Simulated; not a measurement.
# Ge2S2Zr2, revPBE: a self-consistent calculation at fixed positions

Program: an electronic-structure code (development build), plane waves with its own PAW datasets. The cell is a known structure type with other elements put in, then strained and with its atoms displaced. It was generated, and needn't be a real material.

## Input

Lengths are in Å, energies in eV and positions fractional. Keys for the starting density, mixing and convergence are left out.

```yaml
crystal:
  lattice:
    - [3.553138, 0.016232, 0.110021]
    - [0.016232, 3.666858, -0.097939]
    - [0.244715, -0.217843, 7.877947]
  atoms:
    - { symbol: Ge, position: [0.946292, 0.965432, 0.010452] }
    - { symbol: Ge, position: [0.533233, 0.468821, 0.994563] }
    - { symbol: S, position: [0.004549, 0.497241, 0.635151] }
    - { symbol: S, position: [0.511253, 0.055926, 0.364108] }
    - { symbol: Zr, position: [0.94635, 0.427644, 0.254564] }
    - { symbol: Zr, position: [0.536755, 0.02914, 0.789838] }
kpoints:
  mp_grid: { grid: [5, 5, 3], shift: [0.5, 0.5, 0.5] }
magnetization:
  spin_polarized: false
scf:
  occupations: { method: fermi_dirac, width: 0.0192 }
  lower_state_search: "off"
hamiltonian:
  pseudopotentials: { kind: paw }
  xc: revpbe
basis:
  ecutwfc: 420
```

## Result

- Free energy: -18785.7383 eV per cell, -3130.9564 eV per atom (its zero depends on the PAW datasets)
- Energy extrapolated to zero smearing: -18785.7383 eV per cell
- Valence electrons: 64
- k-points at the start of the run: 38
- Spin: not polarised

Electrons near each atom are the smooth valence density's integral over a sphere (radii in Å: Ge 1.40, S 1.32, Zr 1.40). The spheres may overlap, only waves up to 11 Å⁻¹ are summed, and the values aren't ionic charges.

| Atom | Electrons |
|---|---|
| Ge 1 | 13.76 |
| Ge 2 | 13.85 |
| S 3 | 5.32 |
| S 4 | 5.54 |
| Zr 5 | 10.40 |
| Zr 6 | 10.51 |

Long-wave Fourier components of the smooth valence density, as its integral over the cell times exp(-iG·r), in electrons:

| h k l | d, Å | Re | Im |
|---|---|---|---|
| 0 0 1 | 7.858 | 21.5 | -0.73 |
| 0 0 2 | 3.929 | 6.60 | 3.44 |
| 0 1 0 | 3.663 | 0.39 | -5.65 |
| 1 0 0 | 3.548 | -0.60 | 9.89 |
| 0 1 -1 | 3.392 | 4.34 | -6.12 |
| 1 0 1 | 3.312 | -1.08 | -3.01 |
| 0 1 1 | 3.252 | -0.43 | 7.26 |
| 1 0 -1 | 3.160 | -3.15 | 14.1 |
| 0 1 -2 | 2.755 | -1.70 | -1.43 |
| 1 0 2 | 2.719 | -1.50 | -6.33 |
| 0 0 3 | 2.619 | 17.7 | 0.63 |
| 0 1 2 | 2.609 | 1.73 | 7.58 |
| 1 1 0 | 2.563 | 4.99 | 3.89 |
| 1 0 -2 | 2.555 | -0.15 | 9.65 |

This state isn't known to be the ground state.
